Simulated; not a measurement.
# C4O8, a composed functional: a self-consistent calculation at fixed positions

Program: an electronic-structure code (development build), plane waves with its own PAW datasets. The cell is strained, with displaced atoms. It was generated, and needn't be a real material.

## Input

Lengths are in Å, energies in eV and positions fractional. Keys for the starting density, mixing and convergence are left out.

```yaml
crystal:
  lattice:
    - [5.7170561, 0.07166979, -0.07836647]
    - [0.07166979, 5.73703664, 0.04238466]
    - [-0.07836647, 0.04238466, 5.64048172]
  atoms:
    - { symbol: C, position: [0.00354402, 0.00834583, 0.00722861] }
    - { symbol: C, position: [0.47976655, 0.99986512, 0.49207043] }
    - { symbol: C, position: [0.50675411, 0.49029941, 0.99185186] }
    - { symbol: C, position: [0.00210147, 0.48812642, 0.49691901] }
    - { symbol: O, position: [0.10578148, 0.0989448, 0.11352898] }
    - { symbol: O, position: [0.39589813, 0.89682092, 0.60833678] }
    - { symbol: O, position: [0.59860591, 0.39756458, 0.88427649] }
    - { symbol: O, position: [0.90305046, 0.59579119, 0.40209039] }
    - { symbol: O, position: [0.90865065, 0.88649844, 0.90631998] }
    - { symbol: O, position: [0.59278077, 0.11908335, 0.40371047] }
    - { symbol: O, position: [0.39017273, 0.60539839, 0.12196286] }
    - { symbol: O, position: [0.09423981, 0.39442428, 0.61060305] }
kpoints:
  mp_grid: { grid: [3, 3, 3], shift: [0.0, 0.0, 0.0] }
magnetization:
  spin_polarized: false
scf:
  occupations: { method: fermi_dirac }
  lower_state_search: "off"
hamiltonian:
  pseudopotentials: { kind: paw }
  xc: { exchange: { b88: 0.17, rpbe: 0.83 }, correlation: pbe }
basis:
  ecutwfc: 420
```

## Result

- Free energy: -5542.8715 eV per cell, -461.9060 eV per atom (its zero depends on the PAW datasets)
- Energy extrapolated to zero smearing: -5542.8715 eV per cell
- Valence electrons: 64
- k-points at the start of the run: 14
- Spin: not polarised

Electrons near each atom are the smooth valence density's integral over a sphere (radii in Å: C 1.06, O 0.95). The spheres may overlap, only waves up to 11 Å⁻¹ are summed, and the values aren't ionic charges.

| Atom | Electrons |
|---|---|
| C 1 | 7.68 |
| C 2 | 7.39 |
| C 3 | 6.99 |
| C 4 | 8.38 |
| O 5 | 6.43 |
| O 6 | 6.36 |
| O 7 | 6.44 |
| O 8 | 6.50 |
| O 9 | 6.28 |
| O 10 | 6.23 |
| O 11 | 5.98 |
| O 12 | 6.51 |

Long-wave Fourier components of the smooth valence density, as its integral over the cell times exp(-iG·r), in electrons:

| h k l | d, Å | Re | Im |
|---|---|---|---|
| 0 1 0 | 5.735 | -0.58 | -0.71 |
| 1 0 0 | 5.714 | 0.42 | -1.36 |
| 0 0 1 | 5.638 | -0.76 | -0.29 |
| 1 1 0 | 4.100 | 0.22 | -0.65 |
| 1 0 -1 | 4.071 | 1.38 | 0.25 |
| 0 1 1 | 4.052 | 0.94 | 0.55 |
| 1 -1 0 | 3.998 | -0.68 | -1.82 |
| 0 1 -1 | 3.990 | 0.57 | 1.48 |
| 1 0 1 | 3.959 | -0.12 | -0.14 |
| 1 1 -1 | 3.330 | 27.3 | 1.41 |
| 1 -1 -1 | 3.309 | 27.7 | 0.50 |
| 1 1 1 | 3.302 | 27.5 | 0.34 |
| 1 -1 1 | 3.216 | 28.2 | -0.38 |
| 0 2 0 | 2.868 | 16.3 | 0.50 |

This state isn't known to be the ground state.
